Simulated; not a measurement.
# F8Ca2, a composed functional: a self-consistent calculation at fixed positions

Program: an electronic-structure code (development build), plane waves with its own PAW datasets. The cell is a known structure type with other elements put in, then strained and with its atoms displaced. It was generated, and needn't be a real material.

## Input

Lengths are in Å, energies in eV and positions fractional. Keys for the starting density, mixing and convergence are left out.

```yaml
crystal:
  lattice:
    - [5.342045, 0.035897, -0.127507]
    - [0.0418, 5.897254, -0.188435]
    - [-1.854835, -0.161878, 4.913343]
  atoms:
    - { symbol: F, position: [0.235458, 0.111337, 0.002091] }
    - { symbol: F, position: [0.782816, 0.09766, 0.508763] }
    - { symbol: F, position: [0.764607, 0.901497, 0.000988] }
    - { symbol: F, position: [0.211145, 0.901995, 0.48524] }
    - { symbol: Ca, position: [0.009671, 0.162966, 0.24655] }
    - { symbol: Ca, position: [0.995704, 0.836427, 0.753827] }
    - { symbol: F, position: [0.731056, 0.356476, 0.015232] }
    - { symbol: F, position: [0.253863, 0.359739, 0.478393] }
    - { symbol: F, position: [0.266118, 0.639653, 0.993449] }
    - { symbol: F, position: [0.754737, 0.631132, 0.510598] }
kpoints:
  mp_grid: { grid: [2, 2, 2], shift: [0, 0, 0] }
magnetization:
  spin_polarized: false
scf:
  occupations: { method: fermi_dirac, width: 0.1219 }
hamiltonian:
  pseudopotentials: { kind: paw }
  xc:
    exchange: hjs_pbesol
    correlation: pbesol
    exx: { coeff: 0.194, omega: 0.165 }
basis:
  ecutwfc: 420
```

## Result

The hybrid ran on the mesh above. Its free energy and density were then corrected to a 4×3×4 mesh, by adding the change that a PBEsol run showed between the two meshes.

- Free energy: -10004.8944 eV per cell, -1000.4894 eV per atom (its zero depends on the PAW datasets)
- Valence electrons: 76
- k-points at the start of the run: 8
- Spin: not polarised

Electrons near each atom are the smooth valence density's integral over a sphere (radii in Å: F 0.96, Ca 1.40). The spheres may overlap, only waves up to 11 Å⁻¹ are summed, and the values aren't ionic charges.

| Atom | Electrons |
|---|---|
| F 1 | 6.60 |
| F 2 | 6.57 |
| F 3 | 6.59 |
| F 4 | 6.58 |
| Ca 5 | 9.72 |
| Ca 6 | 9.51 |
| F 7 | 6.50 |
| F 8 | 6.57 |
| F 9 | 6.51 |
| F 10 | 6.56 |

Long-wave Fourier components of the smooth valence density, as its integral over the cell times exp(-iG·r), in electrons:

| h k l | d, Å | Re | Im |
|---|---|---|---|
| 0 1 0 | 5.888 | 12.7 | -0.75 |
| 1 0 0 | 4.953 | 17.9 | -0.22 |
| 0 0 1 | 4.861 | 0.44 | -1.17 |
| 1 0 -1 | 4.389 | -0.73 | -0.18 |
| 0 1 -1 | 3.869 | 12.7 | -0.41 |
| 1 -1 0 | 3.809 | 11.6 | -0.37 |
| 1 1 0 | 3.772 | 9.85 | 0.53 |
| 0 1 1 | 3.639 | -11.9 | -0.13 |
| 1 1 -1 | 3.602 | 15.3 | 0.27 |
| 1 -1 -1 | 3.442 | -14.1 | 1.25 |
| 1 0 1 | 2.958 | -4.03 | -0.14 |
| 0 2 0 | 2.944 | -2.56 | -0.38 |
| 1 -1 1 | 2.691 | 4.33 | 0.55 |
| 2 0 -1 | 2.644 | 0.93 | -1.25 |

This state isn't known to be the ground state.
